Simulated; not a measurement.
# Tl3Lu, PBE0: a self-consistent calculation at fixed positions

Program: an electronic-structure code (development build), plane waves with its own PAW datasets. The cell is a crystal's, with a point defect. It was generated, and needn't be a real material.

## Input

Lengths are in Å, energies in eV and positions fractional. Keys for the starting density, mixing and convergence are left out.

```yaml
crystal:
  lattice:
    - [4.629672, 0.006819, 0.017305]
    - [0.006819, 4.681935, -0.036694]
    - [0.017305, -0.036694, 4.732178]
  atoms:
    - { symbol: Tl, position: [0.005714, 0.985364, 0.989984] }
    - { symbol: Tl, position: [0.003778, 0.523836, 0.435892] }
    - { symbol: Lu, position: [0.516089, 0.006785, 0.477006] }
    - { symbol: Tl, position: [0.502669, 0.541828, 0.886714] }
kpoints:
  mp_grid: { grid: [2, 2, 2], shift: [0, 0, 0] }
magnetization:
  spin_polarized: false
scf:
  occupations: { method: fermi_dirac }
hamiltonian:
  pseudopotentials: { kind: paw }
  xc: pbe0
basis:
  ecutwfc: 420
```

## Result

The hybrid ran on the mesh above. Its free energy and density were then corrected to a 4×4×4 mesh, by adding the change that a PBE run showed between the two meshes.

- Free energy: -49064.3006 eV per cell, -12266.0752 eV per atom (its zero depends on the PAW datasets)
- Valence electrons: 64
- k-points at the start of the run: 8
- Spin: not polarised

Electrons near each atom are the smooth valence density's integral over a sphere (radii in Å: Tl 1.40, Lu 1.40). The spheres may overlap, only waves up to 11 Å⁻¹ are summed, and the values aren't ionic charges.

| Atom | Electrons |
|---|---|
| Tl 1 | 11.37 |
| Tl 2 | 11.37 |
| Lu 3 | 22.76 |
| Tl 4 | 11.39 |

Long-wave Fourier components of the smooth valence density, as its integral over the cell times exp(-iG·r), in electrons:

| h k l | d, Å | Re | Im |
|---|---|---|---|
| 0 0 1 | 4.732 | -12.4 | 0.21 |
| 0 1 0 | 4.681 | 11.4 | 4.00 |
| 1 0 0 | 4.630 | -10.9 | 1.68 |
| 0 1 -1 | 3.354 | -7.84 | 5.89 |
| 1 0 1 | 3.321 | 12.7 | -6.80 |
| 0 1 1 | 3.302 | -9.80 | -2.05 |
| 1 0 -1 | 3.297 | 12.4 | 3.14 |
| 1 1 0 | 3.297 | -10.3 | 2.20 |
| 1 -1 0 | 3.287 | -10.5 | 1.00 |
| 1 -1 1 | 2.720 | 31.0 | 9.10 |
| 1 1 -1 | 2.712 | 30.0 | -13.1 |
| 1 1 1 | 2.698 | 33.5 | 4.66 |
| 1 -1 -1 | 2.679 | 32.7 | -8.70 |
| 0 0 2 | 2.366 | 23.3 | 13.5 |

This state isn't known to be the ground state.
